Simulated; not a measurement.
# MnTiO3, a composed functional: a self-consistent calculation at fixed positions

Program: an electronic-structure code (development build), plane waves with its own PAW datasets. The cell is a known structure type with other elements put in, at an estimated volume. It was generated, and needn't be a real material.

## Input

Lengths are in Å, energies in eV and positions fractional. Keys for the starting density, mixing and convergence are left out.

```yaml
crystal:
  lattice:
    - [3.57197855, 0.0, 0.0]
    - [0.0, 3.57197855, 0.0]
    - [0.0, 0.0, 3.57197855]
  atoms:
    - { symbol: Mn, position: [0.0, 0.0, 0.0], spin: 4.5 }
    - { symbol: Ti, position: [0.5, 0.5, 0.5], spin: 1.0 }
    - { symbol: O, position: [0.0, 0.5, 0.5] }
    - { symbol: O, position: [0.5, 0.0, 0.5] }
    - { symbol: O, position: [0.5, 0.5, 0.0] }
kpoints:
  mp_grid: { grid: [3, 3, 3], shift: [0, 0, 0] }
magnetization:
  spin_polarized: true
scf:
  occupations: { method: fermi_dirac }
hamiltonian:
  pseudopotentials: { kind: paw }
  xc: { exchange: pbesol, correlation: pbesol, exx: { coeff: 0.328 } }
basis:
  ecutwfc: 420
```

## Result

The hybrid ran on the mesh above. Its free energy and density were then corrected to a 5×5×5 mesh, by adding the change that a PBEsol run showed between the two meshes.

- Free energy: -8055.9702 eV per cell, -1611.1940 eV per atom (its zero depends on the PAW datasets)
- Valence electrons: 45
- k-points at the start of the run: 4
- Spin: collinear
- Total spin moment of the cell: about 5.0 μB

Electrons near each atom are the smooth valence density's integral over a sphere (radii in Å: Mn 1.40, Ti 1.40, O 0.95). The spheres may overlap, only waves up to 11 Å⁻¹ are summed, and the values aren't ionic charges. The spin moments are the program's own, from other spheres that don't overlap.

| Atom | Electrons | Spin moment, μB |
|---|---|---|
| Mn 1 | 13.62 | 4.58 |
| Ti 2 | 14.22 | 0.00 |
| O 3 | 5.96 | 0.05 |
| O 4 | 5.96 | 0.05 |
| O 5 | 5.96 | 0.05 |

Long-wave Fourier components of the smooth valence density, as the integral over the cell of the density times exp(-iG·r), in electrons:

| h k l | d, Å | Re | Im |
|---|---|---|---|
| 0 0 1 | 3.572 | -1.87 | 0.00 |
| 0 1 0 | 3.572 | -1.87 | 0.00 |
| 1 0 0 | 3.572 | -1.87 | 0.00 |
| 0 1 1 | 2.526 | 11.4 | 0.00 |
| 0 1 -1 | 2.526 | 11.4 | 0.00 |
| 1 0 1 | 2.526 | 11.4 | 0.00 |
| 1 0 -1 | 2.526 | 11.4 | 0.00 |
| 1 1 0 | 2.526 | 11.4 | 0.00 |
| 1 -1 0 | 2.526 | 11.4 | 0.00 |
| 1 1 1 | 2.062 | 12.6 | 0.00 |
| 1 1 -1 | 2.062 | 12.6 | 0.00 |
| 1 -1 1 | 2.062 | 12.6 | 0.00 |
| 1 -1 -1 | 2.062 | 12.6 | 0.00 |
| 0 0 2 | 1.786 | 18.6 | 0.00 |

This state isn't known to be the ground state. The atoms' spin moments are those before the correction to the finer mesh. A hybrid can settle in a wrong state on a partly filled d or f shell, so these values are doubtful.
